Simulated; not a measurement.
# Ti4B4, PBE: a self-consistent calculation at fixed positions

Program: an electronic-structure code (development build), plane waves with its own PAW datasets. The cell is strained, with displaced atoms. It was generated, and needn't be a real material.

## Input

Lengths are in Å, energies in eV and positions fractional. Keys for the starting density, mixing and convergence are left out.

```yaml
crystal:
  lattice:
    - [4.409614, 0.008173, -0.0063]
    - [0.010969, 5.981407, -0.029565]
    - [-0.004228, -0.014782, 2.973613]
  atoms:
    - { symbol: Ti, position: [0.112677, 0.160386, 0.221437] }
    - { symbol: Ti, position: [0.851296, 0.79829, 0.794062] }
    - { symbol: Ti, position: [0.636677, 0.325525, 0.742835] }
    - { symbol: Ti, position: [0.358034, 0.663918, 0.262971] }
    - { symbol: B, position: [0.620309, 0.041437, 0.253182] }
    - { symbol: B, position: [0.378024, 0.977643, 0.72453] }
    - { symbol: B, position: [0.095128, 0.459248, 0.722495] }
    - { symbol: B, position: [0.914514, 0.514411, 0.185771] }
kpoints:
  mp_grid: { grid: [4, 3, 6], shift: [0.5, 0.0, 0.5] }
magnetization:
  spin_polarized: false
scf:
  occupations: { method: fermi_dirac }
  lower_state_search: "off"
hamiltonian:
  pseudopotentials: { kind: paw }
  xc: pbe
basis:
  ecutwfc: 420
```

## Result

- Free energy: -10627.4000 eV per cell, -1328.4250 eV per atom (its zero depends on the PAW datasets)
- Energy extrapolated to zero smearing: -10627.3301 eV per cell
- Valence electrons: 60
- k-points at the start of the run: 36
- Spin: not polarised

Electrons near each atom are the smooth valence density's integral over a sphere (radii in Å: Ti 1.40, B 1.15). The spheres may overlap, only waves up to 11 Å⁻¹ are summed, and the values aren't ionic charges.

| Atom | Electrons |
|---|---|
| Ti 1 | 11.57 |
| Ti 2 | 11.52 |
| Ti 3 | 11.61 |
| Ti 4 | 11.48 |
| B 5 | 3.24 |
| B 6 | 3.22 |
| B 7 | 3.52 |
| B 8 | 3.60 |

Long-wave Fourier components of the smooth valence density, as its integral over the cell times exp(-iG·r), in electrons:

| h k l | d, Å | Re | Im |
|---|---|---|---|
| 0 1 0 | 5.981 | -1.48 | 0.08 |
| 1 0 0 | 4.410 | 1.23 | 1.12 |
| 1 1 0 | 3.555 | 4.88 | -0.76 |
| 1 -1 0 | 3.543 | 4.16 | -0.07 |
| 0 2 0 | 2.991 | -11.6 | -2.87 |
| 0 0 1 | 2.974 | 2.46 | -0.05 |
| 0 1 -1 | 2.673 | 1.17 | 1.87 |
| 0 1 1 | 2.652 | 0.92 | -0.63 |
| 1 2 0 | 2.479 | -14.2 | -4.45 |
| 1 -2 0 | 2.471 | 13.0 | -1.31 |
| 1 0 -1 | 2.469 | 18.2 | 2.50 |
| 1 0 1 | 2.462 | -12.8 | 0.04 |
| 1 1 -1 | 2.290 | 9.31 | 2.76 |
| 1 -1 1 | 2.282 | 16.2 | -0.84 |

This state isn't known to be the ground state.
